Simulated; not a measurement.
# Bi2O6Al2, a composed functional: a self-consistent calculation at fixed positions

Program: an electronic-structure code (development build), plane waves with its own PAW datasets. The cell matches entry 4002369 of the Crystallography Open Database, at 1.044 times its volume per atom.

## Input

Lengths are in Å, energies in eV and positions fractional. Keys for the starting density, mixing and convergence are left out.

```yaml
crystal:
  lattice:
    - [2.726217, 4.721941, 0.0]
    - [-2.726217, 4.721941, 0.0]
    - [0.0, -3.147961, 4.528379]
  atoms:
    - { symbol: Bi, position: [0.0, 0.0, 0.0] }
    - { symbol: Bi, position: [0.5, 0.5, 0.5] }
    - { symbol: O, position: [0.4907, 0.4354, 0.8743] }
    - { symbol: O, position: [0.9482, 0.4907, 0.8743] }
    - { symbol: O, position: [0.4354, 0.9482, 0.8743] }
    - { symbol: O, position: [0.4482, 0.9354, 0.3743] }
    - { symbol: O, position: [0.9354, 0.9907, 0.3743] }
    - { symbol: O, position: [0.9907, 0.4482, 0.3743] }
    - { symbol: Al, position: [0.2222, 0.2222, 0.6666] }
    - { symbol: Al, position: [0.7222, 0.7222, 0.1666] }
kpoints:
  mp_grid: { grid: [2, 2, 2], shift: [0, 0, 0] }
magnetization:
  spin_polarized: false
scf:
  occupations: { method: fermi_dirac }
hamiltonian:
  pseudopotentials: { kind: paw }
  xc:
    exchange: pbe
    correlation: pbe
    exx: { coeff: 0.476, omega: 0.119 }
basis:
  ecutwfc: 420
```

## Result

The hybrid ran on the mesh above. Its free energy and density were then corrected to a 4×4×4 mesh, by adding the change that a PBE run showed between the two meshes.

- Free energy: -29292.0037 eV per cell, -2929.2004 eV per atom (its zero depends on the PAW datasets)
- Valence electrons: 72
- k-points at the start of the run: 4
- Spin: not polarised

Electrons near each atom are the smooth valence density's integral over a sphere (radii in Å: Bi 1.40, O 0.95, Al 1.40). The spheres may overlap, only waves up to 11 Å⁻¹ are summed, and the values aren't ionic charges.

| Atom | Electrons |
|---|---|
| Bi 1 | 12.52 |
| Bi 2 | 12.52 |
| O 3 | 5.81 |
| O 4 | 5.81 |
| O 5 | 5.81 |
| O 6 | 5.81 |
| O 7 | 5.81 |
| O 8 | 5.81 |
| Al 9 | 3.45 |
| Al 10 | 3.45 |

Long-wave Fourier components of the smooth valence density, as its integral over the cell times exp(-iG·r), in electrons:

| h k l | d, Å | Re | Im |
|---|---|---|---|
| 1 0 -1 | 3.877 | 9.56 | 6.74 |
| 0 1 -1 | 3.877 | 9.56 | 6.74 |
| 1 1 0 | 3.877 | 9.56 | -6.74 |
| 1 0 1 | 2.757 | 9.62 | -6.26 |
| 1 1 -2 | 2.757 | 9.62 | 6.26 |
| 0 1 1 | 2.757 | 9.62 | -6.26 |
| 1 -1 0 | 2.726 | 5.86 | 0.00 |
| 2 1 -1 | 2.726 | 5.86 | 0.00 |
| 1 2 -1 | 2.726 | 5.86 | 0.00 |
| 1 -1 1 | 2.336 | 3.64 | -3.56 |
| 1 -1 -1 | 2.336 | -3.64 | -3.56 |
| 2 1 -2 | 2.336 | 3.64 | 3.56 |
| 1 2 -2 | 2.336 | -3.64 | -3.56 |
| 2 1 0 | 2.336 | -3.64 | 3.56 |

This state isn't known to be the ground state.
